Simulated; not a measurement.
# Sc4Te8, LDA with spin-orbit coupling: a self-consistent calculation at fixed positions

Program: an electronic-structure code (development build), plane waves with its own PAW datasets. The cell is a known structure type with other elements put in, at an estimated volume. It was generated, and needn't be a real material.

## Input

Lengths are in Å, energies in eV and positions fractional. Keys for the starting density, mixing and convergence are left out.

```yaml
crystal:
  lattice:
    - [6.443643, 0.0, 0.0]
    - [0.0, 3.585956, 0.0]
    - [0.0, 0.0, 14.432037]
  atoms:
    - { symbol: Sc, position: [0.5414, 0.0, 0.9851] }
    - { symbol: Sc, position: [0.4586, 0.5, 0.4851] }
    - { symbol: Sc, position: [0.9005, 0.5, 0.0] }
    - { symbol: Sc, position: [0.0995, 0.0, 0.5] }
    - { symbol: Te, position: [0.2941, 0.5, 0.0965] }
    - { symbol: Te, position: [0.7059, 0.0, 0.5965] }
    - { symbol: Te, position: [0.3559, 0.0, 0.3449] }
    - { symbol: Te, position: [0.6441, 0.5, 0.8449] }
    - { symbol: Te, position: [0.8517, 0.5, 0.3893] }
    - { symbol: Te, position: [0.1483, 0.0, 0.8893] }
    - { symbol: Te, position: [0.8002, 0.0, 0.14] }
    - { symbol: Te, position: [0.1998, 0.5, 0.64] }
kpoints:
  mp_grid: { grid: [3, 5, 2], shift: [0.0, 0.0, 0.5] }
magnetization:
  noncollinear: true
  spin_orbit: true
scf:
  occupations: { method: fermi_dirac }
hamiltonian:
  pseudopotentials: { kind: paw_fr }
  xc: lda
basis:
  ecutwfc: 420
```

## Result

- Free energy: -63002.7488 eV per cell, -5250.2291 eV per atom (its zero depends on the PAW datasets)
- Energy extrapolated to zero smearing: -63002.6146 eV per cell
- Valence electrons: 172
- k-points at the start of the run: 6
- Spin: spinor wavefunctions, with every site's spin moment under 0.01 μB

Electrons near each atom are the smooth valence density's integral over a sphere (radii in Å: Sc 1.40, Te 1.40). The spheres may overlap, only waves up to 11 Å⁻¹ are summed, and the values aren't ionic charges.

| Atom | Electrons |
|---|---|
| Sc 1 | 9.81 |
| Sc 2 | 9.81 |
| Sc 3 | 9.82 |
| Sc 4 | 9.82 |
| Te 5 | 14.11 |
| Te 6 | 14.11 |
| Te 7 | 14.18 |
| Te 8 | 14.18 |
| Te 9 | 14.12 |
| Te 10 | 14.12 |
| Te 11 | 14.19 |
| Te 12 | 14.19 |

Long-wave Fourier components of the smooth valence density, as its integral over the cell times exp(-iG·r), in electrons:

| h k l | d, Å | Re | Im |
|---|---|---|---|
| 0 0 2 | 7.216 | 37.8 | 3.47 |
| 1 0 0 | 6.444 | -2.50 | 0.00 |
| 1 0 1 | 5.884 | 0.86 | 5.70 |
| 1 0 -1 | 5.884 | -0.86 | 5.70 |
| 1 0 2 | 4.806 | 2.21 | -3.96 |
| 1 0 -2 | 4.806 | 2.21 | 3.96 |
| 1 0 3 | 3.855 | 0.16 | -9.36 |
| 1 0 -3 | 3.855 | -0.16 | -9.36 |
| 0 0 4 | 3.608 | -44.5 | -8.19 |
| 0 1 1 | 3.480 | 0.40 | -6.92 |
| 0 1 -1 | 3.480 | 0.40 | 6.92 |
| 2 0 0 | 3.222 | -27.5 | 0.00 |
| 1 0 4 | 3.148 | -4.84 | 13.4 |
| 1 0 -4 | 3.148 | -4.84 | -13.4 |

This state isn't known to be the ground state.
